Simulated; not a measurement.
# C2, a composed functional: a self-consistent calculation at fixed positions

Program: an electronic-structure code (development build), plane waves with its own PAW datasets. The cell is a known structure type with other elements put in, at an estimated volume. It was generated, and needn't be a real material.

## Input

Lengths are in Å, energies in eV and positions fractional. Keys for the starting density, mixing and convergence are left out.

```yaml
crystal:
  lattice:
    - [2.072673, 0.0, 0.0]
    - [-1.036337, 1.79499, 0.0]
    - [0.0, 0.0, 3.314175]
  atoms:
    - { symbol: C, position: [0.33333, 0.66667, 0.25] }
    - { symbol: C, position: [0.66666, 0.33333, 0.75] }
kpoints:
  mp_grid: { grid: [10, 10, 5], shift: [0.0, 0.0, 0.5] }
magnetization:
  spin_polarized: false
scf:
  occupations: { method: fermi_dirac }
  lower_state_search: "off"
hamiltonian:
  pseudopotentials: { kind: paw }
  xc: { exchange: r2scan, correlation: pbe }
basis:
  ecutwfc: 500
```

## Result

- Free energy: -493.5175 eV per cell, -246.7588 eV per atom (its zero depends on the PAW datasets)
- Energy extrapolated to zero smearing: -493.5071 eV per cell
- Valence electrons: 8
- k-points at the start of the run: 42
- Spin: not polarised

Electrons near each atom are the smooth valence density's integral over a sphere (radii in Å: C 1.06). The spheres may overlap, only waves up to 11 Å⁻¹ are summed, and the values aren't ionic charges.

| Atom | Electrons |
|---|---|
| C 1 | 3.60 |
| C 2 | 3.60 |

Long-wave Fourier components of the smooth valence density, as its integral over the cell times exp(-iG·r), in electrons:

| h k l | d, Å | Re | Im |
|---|---|---|---|
| 1 0 0 | 1.795 | -0.80 | 0.00 |
| 0 1 0 | 1.795 | -0.80 | 0.00 |
| 1 -1 0 | 1.795 | -0.80 | 0.00 |
| 0 0 2 | 1.657 | -1.22 | 0.00 |
| 1 0 1 | 1.578 | -0.89 | 0.00 |
| 1 0 -1 | 1.578 | 0.89 | 0.00 |
| 0 1 1 | 1.578 | 0.89 | 0.00 |
| 0 1 -1 | 1.578 | -0.89 | 0.00 |
| 1 -1 1 | 1.578 | 0.89 | 0.00 |
| 1 -1 -1 | 1.578 | -0.89 | 0.00 |
| 1 0 2 | 1.218 | 0.08 | 0.00 |
| 1 0 -2 | 1.218 | 0.08 | 0.00 |
| 0 1 2 | 1.218 | 0.08 | 0.00 |
| 0 1 -2 | 1.218 | 0.08 | 0.00 |

This state isn't known to be the ground state.
